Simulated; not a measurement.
# O4Se4DyGd4, PBE: a self-consistent calculation at fixed positions

Program: an electronic-structure code (development build), plane waves with its own PAW datasets. The cell is a known structure type with other elements put in, at an estimated volume. It was generated, and needn't be a real material.

## Input

Lengths are in Å, energies in eV and positions fractional. Keys for the starting density, mixing and convergence are left out.

```yaml
crystal:
  lattice:
    - [0.0, 3.873357, 0.0]
    - [8.129724, -1.936679, 0.0]
    - [-3.523498, 1.936679, -8.822521]
  atoms:
    - { symbol: O, position: [0.3163, 0.0413, 0.4087] }
    - { symbol: O, position: [0.6837, 0.9587, 0.5913] }
    - { symbol: Se, position: [0.62365, 0.2313, 0.984] }
    - { symbol: Se, position: [0.37635, 0.7687, 0.016] }
    - { symbol: Se, position: [0.11553, 0.59926, 0.3682] }
    - { symbol: Se, position: [0.88447, 0.40074, 0.6318] }
    - { symbol: Dy, position: [0.0, 0.0, 0.0] }
    - { symbol: Gd, position: [0.47535, 0.28148, 0.33078] }
    - { symbol: Gd, position: [0.52465, 0.71852, 0.66922] }
    - { symbol: O, position: [0.949, 0.1179, 0.2199] }
    - { symbol: O, position: [0.051, 0.8821, 0.7801] }
    - { symbol: Gd, position: [0.77623, 0.87726, 0.3248] }
    - { symbol: Gd, position: [0.22377, 0.12274, 0.6752] }
kpoints:
  mp_grid: { grid: [5, 3, 2], shift: [0.0, 0.0, 0.5] }
magnetization:
  spin_polarized: false
scf:
  occupations: { method: gaussian, width: 0.0189 }
  lower_state_search: "off"
hamiltonian:
  pseudopotentials: { kind: paw }
  xc: pbe
basis:
  ecutwfc: 420
```

## Result

- Free energy: -72067.7973 eV per cell, -5543.6767 eV per atom (its zero depends on the PAW datasets)
- Energy extrapolated to zero smearing: -72067.7878 eV per cell
- Valence electrons: 180
- k-points at the start of the run: 15
- Spin: not polarised

Electrons near each atom are the smooth valence density's integral over a sphere (radii in Å: O 0.95, Se 1.40, Dy 1.40, Gd 1.40). The spheres may overlap, only waves up to 11 Å⁻¹ are summed, and the values aren't ionic charges.

| Atom | Electrons |
|---|---|
| O 1 | 5.65 |
| O 2 | 5.65 |
| Se 3 | 15.02 |
| Se 4 | 15.02 |
| Se 5 | 14.98 |
| Se 6 | 14.98 |
| Dy 7 | 18.59 |
| Gd 8 | 15.79 |
| Gd 9 | 15.79 |
| O 10 | 5.72 |
| O 11 | 5.72 |
| Gd 12 | 15.79 |
| Gd 13 | 15.79 |

Long-wave Fourier components of the smooth valence density, as its integral over the cell times exp(-iG·r), in electrons:

| h k l | d, Å | Re | Im |
|---|---|---|---|
| 0 0 1 | 8.822 | -10.3 | 0.00 |
| 0 1 0 | 7.550 | 33.9 | 0.00 |
| 0 1 -1 | 7.207 | 23.7 | 0.00 |
| 0 1 1 | 4.907 | 19.7 | 0.00 |
| 0 1 -2 | 4.629 | 12.1 | 0.00 |
| 0 0 2 | 4.411 | 3.84 | 0.00 |
| 0 2 -1 | 4.057 | -12.8 | 0.00 |
| 0 2 0 | 3.775 | -13.9 | 0.00 |
| 1 0 0 | 3.741 | 0.58 | 0.00 |
| 1 -1 1 | 3.741 | 0.59 | 0.00 |
| 0 2 -2 | 3.603 | 6.71 | 0.00 |
| 1 0 1 | 3.603 | 1.92 | 0.00 |
| 1 -1 0 | 3.603 | 1.92 | 0.00 |
| 0 1 2 | 3.311 | 4.85 | 0.00 |

This state isn't known to be the ground state.
